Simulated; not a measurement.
# LiGe2Cd2, PBE with spin-orbit coupling: a self-consistent calculation at fixed positions

Program: an electronic-structure code (development build), plane waves with its own PAW datasets. The cell is a known structure type with other elements put in, at an estimated volume. It was generated, and needn't be a real material.

## Input

Lengths are in Å, energies in eV and positions fractional. Keys for the starting density, mixing and convergence are left out.

```yaml
crystal:
  lattice:
    - [0.0, 4.313356, 0.0]
    - [4.313356, 0.0, 0.0]
    - [2.156678, 2.156678, -5.500475]
  atoms:
    - { symbol: Li, position: [0.0, 0.0, 0.0] }
    - { symbol: Ge, position: [0.391, 0.391, 0.218] }
    - { symbol: Ge, position: [0.609, 0.609, 0.782] }
    - { symbol: Cd, position: [0.75, 0.25, 0.5] }
    - { symbol: Cd, position: [0.25, 0.75, 0.5] }
kpoints:
  mp_grid: { grid: [5, 5, 3], shift: [0.0, 0.0, 0.0] }
magnetization:
  noncollinear: true
  spin_orbit: true
scf:
  occupations: { method: fermi_dirac }
hamiltonian:
  pseudopotentials: { kind: paw_fr }
  xc: pbe
basis:
  ecutwfc: 420
```

## Result

- Free energy: -25308.8777 eV per cell, -5061.7755 eV per atom (its zero depends on the PAW datasets)
- Energy extrapolated to zero smearing: -25308.8594 eV per cell
- Valence electrons: 71
- k-points at the start of the run: 24
- Spin: spinor wavefunctions, with every site's spin moment under 0.01 μB

Electrons near each atom are the smooth valence density's integral over a sphere (radii in Å: Li 1.40, Ge 1.40, Cd 1.40). The spheres may overlap, only waves up to 11 Å⁻¹ are summed, and the values aren't ionic charges.

| Atom | Electrons |
|---|---|
| Li 1 | 2.33 |
| Ge 2 | 13.09 |
| Ge 3 | 13.09 |
| Cd 4 | 18.91 |
| Cd 5 | 18.91 |

Long-wave Fourier components of the smooth valence density, as its integral over the cell times exp(-iG·r), in electrons:

| h k l | d, Å | Re | Im |
|---|---|---|---|
| 0 0 1 | 5.500 | -27.7 | 0.00 |
| 0 1 0 | 4.016 | -15.2 | 0.00 |
| 0 1 1 | 4.016 | -15.2 | 0.00 |
| 1 0 0 | 4.016 | -15.2 | 0.00 |
| 1 0 1 | 4.016 | -15.2 | 0.00 |
| 1 1 1 | 3.050 | -5.94 | 0.00 |
| 1 -1 0 | 3.050 | -5.94 | 0.00 |
| 0 1 2 | 2.794 | 10.4 | 0.00 |
| 0 1 -1 | 2.794 | 10.4 | 0.00 |
| 1 0 2 | 2.794 | 10.4 | 0.00 |
| 1 0 -1 | 2.794 | 10.4 | 0.00 |
| 0 0 2 | 2.750 | 9.97 | 0.00 |
| 1 1 0 | 2.667 | 29.9 | 0.00 |
| 1 1 2 | 2.667 | 29.9 | 0.00 |

This state isn't known to be the ground state.
